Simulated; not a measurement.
# V6Rh2, r2SCAN: a self-consistent calculation at fixed positions

Program: an electronic-structure code (development build), plane waves with its own PAW datasets. The cell is strained, with displaced atoms. It was generated, and needn't be a real material.

## Input

Lengths are in Å, energies in eV and positions fractional. Keys for the starting density, mixing and convergence are left out.

```yaml
crystal:
  lattice:
    - [4.697608, -0.076522, 0.002826]
    - [-0.076522, 4.815616, -0.070855]
    - [0.002826, -0.070855, 4.828624]
  atoms:
    - { symbol: V, position: [0.220424, 0.001791, 0.483869] }
    - { symbol: V, position: [0.472801, 0.761674, 0.985068] }
    - { symbol: V, position: [0.732478, 0.034299, 0.506853] }
    - { symbol: V, position: [0.474754, 0.271971, 0.942544] }
    - { symbol: V, position: [0.974292, 0.508247, 0.777439] }
    - { symbol: V, position: [0.987656, 0.500834, 0.271849] }
    - { symbol: Rh, position: [0.031001, 0.017503, 0.970109] }
    - { symbol: Rh, position: [0.500989, 0.514502, 0.505677] }
kpoints:
  mp_grid: { grid: [4, 4, 4], shift: [0.5, 0.0, 0.0] }
magnetization:
  spin_polarized: false
scf:
  occupations: { method: fermi_dirac }
  lower_state_search: "off"
hamiltonian:
  pseudopotentials: { kind: paw }
  xc: r2scan
basis:
  ecutwfc: 500
```

## Result

- Free energy: -30334.6669 eV per cell, -3791.8334 eV per atom (its zero depends on the PAW datasets)
- Energy extrapolated to zero smearing: -30334.5490 eV per cell
- Valence electrons: 112
- k-points at the start of the run: 32
- Spin: not polarised

Electrons near each atom are the smooth valence density's integral over a sphere (radii in Å: V 1.40, Rh 1.40). The spheres may overlap, only waves up to 11 Å⁻¹ are summed, and the values aren't ionic charges.

| Atom | Electrons |
|---|---|
| V 1 | 12.55 |
| V 2 | 12.49 |
| V 3 | 12.51 |
| V 4 | 12.65 |
| V 5 | 12.56 |
| V 6 | 12.42 |
| Rh 7 | 16.68 |
| Rh 8 | 16.64 |

Long-wave Fourier components of the smooth valence density, as the integral over the cell of the density times exp(-iG·r), in electrons:

| h k l | d, Å | Re | Im |
|---|---|---|---|
| 0 0 1 | 4.827 | -0.55 | 7.28 |
| 0 1 0 | 4.812 | -0.96 | -2.01 |
| 1 0 0 | 4.696 | 0.66 | -3.45 |
| 0 1 -1 | 3.459 | 2.29 | -0.55 |
| 1 -1 0 | 3.416 | 4.87 | -2.87 |
| 1 0 1 | 3.367 | 4.41 | -7.83 |
| 1 0 -1 | 3.365 | 6.31 | -2.54 |
| 0 1 1 | 3.359 | 6.57 | 1.30 |
| 1 1 0 | 3.308 | 7.92 | -6.10 |
| 1 -1 1 | 2.817 | 2.80 | 1.70 |
| 1 -1 -1 | 2.761 | -1.14 | -3.84 |
| 1 1 -1 | 2.754 | -0.14 | -4.66 |
| 1 1 1 | 2.704 | -4.58 | -0.44 |
| 0 0 2 | 2.413 | 29.2 | 13.4 |

This state isn't known to be the ground state.
